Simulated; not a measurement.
# AgLi4Ge4, r2SCAN: a self-consistent calculation at fixed positions

Program: an electronic-structure code (development build), plane waves with its own PAW datasets. The system is an isolated atom, molecule or cluster in a periodic box.

## Input

Lengths are in Å, energies in eV and positions fractional. Keys for the starting density, mixing and convergence are left out.

```yaml
crystal:
  lattice:
    - [11.859645, 0.0, 0.0]
    - [0.0, 11.552027, 0.0]
    - [0.0, 0.0, 12.469609]
  atoms:
    - { symbol: Ag, position: [0.497623574, 0.509783172, 0.494702493], spin: -0.54 }
    - { symbol: Li, position: [0.31775145, 0.653482756, 0.478626068], spin: 0.4 }
    - { symbol: Li, position: [0.466778938, 0.308204515, 0.373931868], spin: 0.4 }
    - { symbol: Li, position: [0.517198403, 0.437705512, 0.715972306], spin: -0.4 }
    - { symbol: Ge, position: [0.3041036, 0.38983487, 0.560723621], spin: 3.0 }
    - { symbol: Li, position: [0.6958964, 0.617650195, 0.438596537], spin: 0.4 }
    - { symbol: Ge, position: [0.472112454, 0.565329045, 0.284027694], spin: -3.0 }
    - { symbol: Ge, position: [0.532074573, 0.691795485, 0.620338537], spin: -3.0 }
    - { symbol: Ge, position: [0.676708247, 0.35480348, 0.518132453], spin: -3.0 }
kpoints:
  mp_grid: { grid: [1, 1, 1], shift: [0.0, 0.0, 0.0] }
magnetization:
  spin_polarized: true
scf:
  occupations: { method: fermi_dirac }
  lower_state_search: "off"
hamiltonian:
  pseudopotentials: { kind: paw }
  xc: r2scan
basis:
  ecutwfc: 500
```

## Result

- Free energy: -25626.9009 eV per cell, -2847.4334 eV per atom (its zero depends on the PAW datasets)
- Valence electrons: 87
- Spin: collinear
- Total spin moment of the cell: about -1.0 μB

Electrons near each atom are the smooth valence density's integral over a sphere (radii in Å: Ag 1.40, Li 1.40, Ge 1.40). The spheres may overlap, only waves up to 11 Å⁻¹ are summed, and the values aren't ionic charges. The spin moments are the program's own, from other spheres that don't overlap.

| Atom | Electrons | Spin moment, μB |
|---|---|---|
| Ag 1 | 18.10 | -0.01 |
| Li 2 | 2.32 | 0.00 |
| Li 3 | 2.31 | -0.01 |
| Li 4 | 2.26 | -0.01 |
| Ge 5 | 12.48 | 0.71 |
| Li 6 | 2.29 | -0.02 |
| Ge 7 | 12.48 | -0.34 |
| Ge 8 | 12.52 | -0.27 |
| Ge 9 | 12.47 | -0.38 |

Long-wave Fourier components of the smooth valence density, as its integral over the cell times exp(-iG·r), in electrons:

| h k l | d, Å | Re | Im |
|---|---|---|---|
| 0 0 1 | 12.470 | -65.6 | 1.50 |
| 1 0 0 | 11.860 | -63.6 | -0.72 |
| 0 1 0 | 11.552 | -61.9 | 0.26 |
| 1 0 1 | 8.594 | 43.9 | 0.92 |
| 1 0 -1 | 8.594 | 45.6 | -3.01 |
| 0 1 1 | 8.474 | 47.3 | 9.40 |
| 0 1 -1 | 8.474 | 45.0 | 1.62 |
| 1 1 0 | 8.275 | 46.0 | -6.11 |
| 1 -1 0 | 8.275 | 46.3 | 12.8 |
| 1 1 1 | 6.895 | -30.8 | -8.00 |
| 1 1 -1 | 6.895 | -34.4 | 11.7 |
| 1 -1 1 | 6.895 | -33.8 | -7.19 |
| 1 -1 -1 | 6.895 | -29.8 | -2.42 |
| 0 0 2 | 6.235 | 29.7 | -14.6 |

This state isn't known to be the ground state.
